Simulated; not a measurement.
# YbGa2Rh2, r2SCAN: a self-consistent calculation at fixed positions

Program: an electronic-structure code (development build), plane waves with its own PAW datasets. The cell is a known structure type with other elements put in, at an estimated volume. It was generated, and needn't be a real material.

## Input

Lengths are in Å, energies in eV and positions fractional. Keys for the starting density, mixing and convergence are left out.

```yaml
crystal:
  lattice:
    - [0.0, 4.136733, 0.0]
    - [4.136733, 0.0, 0.0]
    - [2.068367, 2.068367, -4.860144]
  atoms:
    - { symbol: Yb, position: [0.0, 0.0, 0.0] }
    - { symbol: Ga, position: [0.375, 0.375, 0.25] }
    - { symbol: Ga, position: [0.625, 0.625, 0.75] }
    - { symbol: Rh, position: [0.75, 0.25, 0.5] }
    - { symbol: Rh, position: [0.25, 0.75, 0.5] }
kpoints:
  mp_grid: { grid: [5, 5, 4], shift: [0.5, 0.5, 0.0] }
magnetization:
  spin_polarized: false
scf:
  occupations: { method: fermi_dirac }
  lower_state_search: standard
hamiltonian:
  pseudopotentials: { kind: paw }
  xc: r2scan
basis:
  ecutwfc: 500
```

## Result

- Free energy: -34220.9339 eV per cell, -6844.1868 eV per atom (its zero depends on the PAW datasets)
- Energy extrapolated to zero smearing: -34220.8536 eV per cell
- Valence electrons: 84
- k-points at the start of the run: 33
- Spin: not polarised

Electrons near each atom are the smooth valence density's integral over a sphere (radii in Å: Yb 1.40, Ga 1.40, Rh 1.40). The spheres may overlap, only waves up to 11 Å⁻¹ are summed, and the values aren't ionic charges.

| Atom | Electrons |
|---|---|
| Yb 1 | 22.08 |
| Ga 2 | 12.72 |
| Ga 3 | 12.72 |
| Rh 4 | 16.57 |
| Rh 5 | 16.57 |

Long-wave Fourier components of the smooth valence density, as its integral over the cell times exp(-iG·r), in electrons:

| h k l | d, Å | Re | Im |
|---|---|---|---|
| 0 0 1 | 4.860 | -8.12 | 0.00 |
| 0 1 1 | 3.806 | 4.08 | 0.00 |
| 1 0 1 | 3.806 | 4.08 | 0.00 |
| 0 1 0 | 3.806 | 4.08 | 0.00 |
| 1 0 0 | 3.806 | 4.08 | 0.00 |
| 1 1 1 | 2.925 | 13.1 | 0.00 |
| 1 -1 0 | 2.925 | 13.1 | 0.00 |
| 0 1 2 | 2.551 | 26.4 | 0.00 |
| 0 1 -1 | 2.551 | 26.4 | 0.00 |
| 1 0 2 | 2.551 | 26.4 | 0.00 |
| 1 0 -1 | 2.551 | 26.4 | 0.00 |
| 1 1 0 | 2.506 | 32.6 | 0.00 |
| 1 1 2 | 2.506 | 32.6 | 0.00 |
| 1 -1 1 | 2.506 | 32.6 | 0.00 |

This state isn't known to be the ground state.
